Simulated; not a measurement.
# LaRbO2, r2SCAN: a self-consistent calculation at fixed positions

Program: an electronic-structure code (development build), plane waves with its own PAW datasets. The cell is strained, with displaced atoms. It was generated, and needn't be a real material.

## Input

Lengths are in Å, energies in eV and positions fractional. Keys for the starting density, mixing and convergence are left out.

```yaml
crystal:
  lattice:
    - [3.61806, -0.002093, 0.076377]
    - [-1.810843, 3.275585, 0.027406]
    - [0.134938, -2.050404, 6.732568]
  atoms:
    - { symbol: La, position: [0.522638, 0.018257, 0.480368] }
    - { symbol: Rb, position: [0.991268, 0.060712, 0.033404] }
    - { symbol: O, position: [0.309477, 0.520766, 0.664214] }
    - { symbol: O, position: [0.816773, 0.570056, 0.339858] }
kpoints:
  mp_grid: { grid: [6, 6, 3], shift: [0.5, 0.5, 0.0] }
magnetization:
  spin_polarized: false
scf:
  occupations: { method: fermi_dirac }
  lower_state_search: "off"
hamiltonian:
  pseudopotentials: { kind: paw }
  xc: r2scan
basis:
  ecutwfc: 500
```

## Result

- Free energy: -10685.2217 eV per cell, -2671.3054 eV per atom (its zero depends on the PAW datasets)
- Energy extrapolated to zero smearing: -10685.2217 eV per cell
- Valence electrons: 32
- k-points at the start of the run: 54
- Spin: not polarised

Electrons near each atom are the smooth valence density's integral over a sphere (radii in Å: La 1.40, Rb 1.40, O 0.95). The spheres may overlap, only waves up to 11 Å⁻¹ are summed, and the values aren't ionic charges.

| Atom | Electrons |
|---|---|
| La 1 | 8.39 |
| Rb 2 | 7.49 |
| O 3 | 5.63 |
| O 4 | 5.74 |

Long-wave Fourier components of the smooth valence density, as the integral over the cell of the density times exp(-iG·r), in electrons:

| h k l | d, Å | Re | Im |
|---|---|---|---|
| 0 0 1 | 6.768 | -7.60 | -2.45 |
| 0 0 2 | 3.384 | 4.51 | -0.59 |
| 0 1 -1 | 3.211 | 3.69 | -0.72 |
| 0 1 0 | 3.151 | -0.59 | 0.52 |
| 1 0 0 | 3.151 | 0.30 | 0.80 |
| 1 -1 0 | 3.122 | 0.89 | 1.82 |
| 1 -1 1 | 3.039 | -0.18 | 2.41 |
| 1 0 -1 | 2.973 | 0.49 | 2.99 |
| 1 0 1 | 2.752 | 13.9 | -3.54 |
| 0 1 -2 | 2.702 | 11.6 | -2.36 |
| 1 -1 -1 | 2.668 | 12.7 | 0.96 |
| 0 1 1 | 2.599 | 4.76 | -3.46 |
| 1 -1 2 | 2.518 | 6.85 | -1.47 |
| 1 0 -2 | 2.431 | 6.47 | -0.08 |

This state isn't known to be the ground state.
